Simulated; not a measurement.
# N, PBE: a self-consistent calculation at fixed positions

Program: an electronic-structure code (development build), plane waves with its own PAW datasets. The system is an isolated atom, molecule or cluster in a periodic box.

## Input

Lengths are in Å, energies in eV and positions fractional. Keys for the starting density, mixing and convergence are left out.

```yaml
crystal:
  lattice:
    - [9.729668, 0.0, 0.0]
    - [0.0, 9.729668, 0.0]
    - [0.0, 0.0, 9.729668]
  atoms:
    - { symbol: "N", position: [0.5, 0.5, 0.5], spin: 3.0 }
kpoints:
  mp_grid: { grid: [1, 1, 1], shift: [0.0, 0.0, 0.0] }
magnetization:
  spin_polarized: true
scf:
  occupations: { method: gaussian, width: 0.113 }
hamiltonian:
  pseudopotentials: { kind: paw }
  xc: pbe
basis:
  ecutwfc: 420
```

## Result

- Free energy: -378.7296 eV per cell, -378.7296 eV per atom (its zero depends on the PAW datasets)
- Energy extrapolated to zero smearing: -378.7296 eV per cell
- Valence electrons: 5
- k-points at the start of the run: 1
- Spin: collinear
- Total spin moment of the cell: about 3.0 μB

Electrons near each atom are the smooth valence density's integral over a sphere (radii in Å: N 1.02). The spheres may overlap, only waves up to 11 Å⁻¹ are summed, and the values aren't ionic charges. The spin moments are the program's own, from other spheres that don't overlap.

| Atom | Electrons | Spin moment, μB |
|---|---|---|
| N 1 | 4.03 | 3.00 |

Long-wave Fourier components of the smooth valence density, as its integral over the cell times exp(-iG·r), in electrons:

| h k l | d, Å | Re | Im |
|---|---|---|---|
| 0 0 1 | 9.730 | -4.77 | 0.00 |
| 0 1 0 | 9.730 | -4.77 | 0.00 |
| 1 0 0 | 9.730 | -4.77 | 0.00 |
| 0 1 1 | 6.880 | 4.55 | 0.00 |
| 0 1 -1 | 6.880 | 4.55 | 0.00 |
| 1 0 1 | 6.880 | 4.55 | 0.00 |
| 1 0 -1 | 6.880 | 4.55 | 0.00 |
| 1 1 0 | 6.880 | 4.55 | 0.00 |
| 1 -1 0 | 6.880 | 4.55 | 0.00 |
| 1 1 1 | 5.617 | -4.34 | 0.00 |
| 1 1 -1 | 5.617 | -4.34 | 0.00 |
| 1 -1 1 | 5.617 | -4.34 | 0.00 |
| 1 -1 -1 | 5.617 | -4.34 | 0.00 |
| 0 0 2 | 4.865 | 4.15 | 0.00 |

This state isn't known to be the ground state.
